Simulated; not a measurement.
# O2ErRb, PBE: a self-consistent calculation at fixed positions

Program: an electronic-structure code (development build), plane waves with its own PAW datasets. The cell matches entry 1528050 of the Crystallography Open Database, at 1.038 times its volume per atom.

## Input

Lengths are in Å, energies in eV and positions fractional. Keys for the starting density, mixing and convergence are left out.

```yaml
crystal:
  lattice:
    - [3.493453, 0.0, 0.0]
    - [-1.746727, 3.025422, 0.0]
    - [-1.746727, 1.008474, 6.548119]
  atoms:
    - { symbol: O, position: [0.223, 0.777, 0.669] }
    - { symbol: O, position: [0.777, 0.223, 0.331] }
    - { symbol: Er, position: [0.5, 0.5, 0.5] }
    - { symbol: Rb, position: [0.0, 0.0, 0.0] }
kpoints:
  mp_grid: { grid: [6, 6, 3], shift: [0.5, 0.5, 0.5] }
magnetization:
  spin_polarized: false
scf:
  occupations: { method: cold, width: 0.0109 }
  lower_state_search: "off"
hamiltonian:
  pseudopotentials: { kind: paw }
  xc: pbe
basis:
  ecutwfc: 420
```

## Result

- Free energy: -16492.4894 eV per cell, -4123.1223 eV per atom (its zero depends on the PAW datasets)
- Energy extrapolated to zero smearing: -16492.4893 eV per cell
- Valence electrons: 43
- k-points at the start of the run: 33
- Spin: not polarised

Electrons near each atom are the smooth valence density's integral over a sphere (radii in Å: O 0.95, Er 1.40, Rb 1.40). The spheres may overlap, only waves up to 11 Å⁻¹ are summed, and the values aren't ionic charges.

| Atom | Electrons |
|---|---|
| O 1 | 5.64 |
| O 2 | 5.64 |
| Er 3 | 20.13 |
| Rb 4 | 7.51 |

Long-wave Fourier components of the smooth valence density, as its integral over the cell times exp(-iG·r), in electrons:

| h k l | d, Å | Re | Im |
|---|---|---|---|
| 0 0 1 | 6.548 | -18.0 | 0.00 |
| 0 0 2 | 3.274 | 14.8 | 0.00 |
| 0 1 0 | 2.990 | -8.75 | 0.00 |
| 1 0 0 | 2.990 | -8.75 | 0.00 |
| 1 -1 -1 | 2.990 | -8.75 | 0.00 |
| 0 1 1 | 2.891 | 9.73 | 0.00 |
| 1 0 -1 | 2.891 | 9.73 | 0.00 |
| 1 -1 0 | 2.891 | 9.73 | 0.00 |
| 0 1 -1 | 2.576 | 22.7 | 0.00 |
| 1 0 1 | 2.576 | 22.7 | 0.00 |
| 1 -1 -2 | 2.576 | 22.7 | 0.00 |
| 0 1 2 | 2.397 | -3.77 | 0.00 |
| 1 0 -2 | 2.397 | -3.77 | 0.00 |
| 1 -1 1 | 2.397 | -3.77 | 0.00 |

This state isn't known to be the ground state.
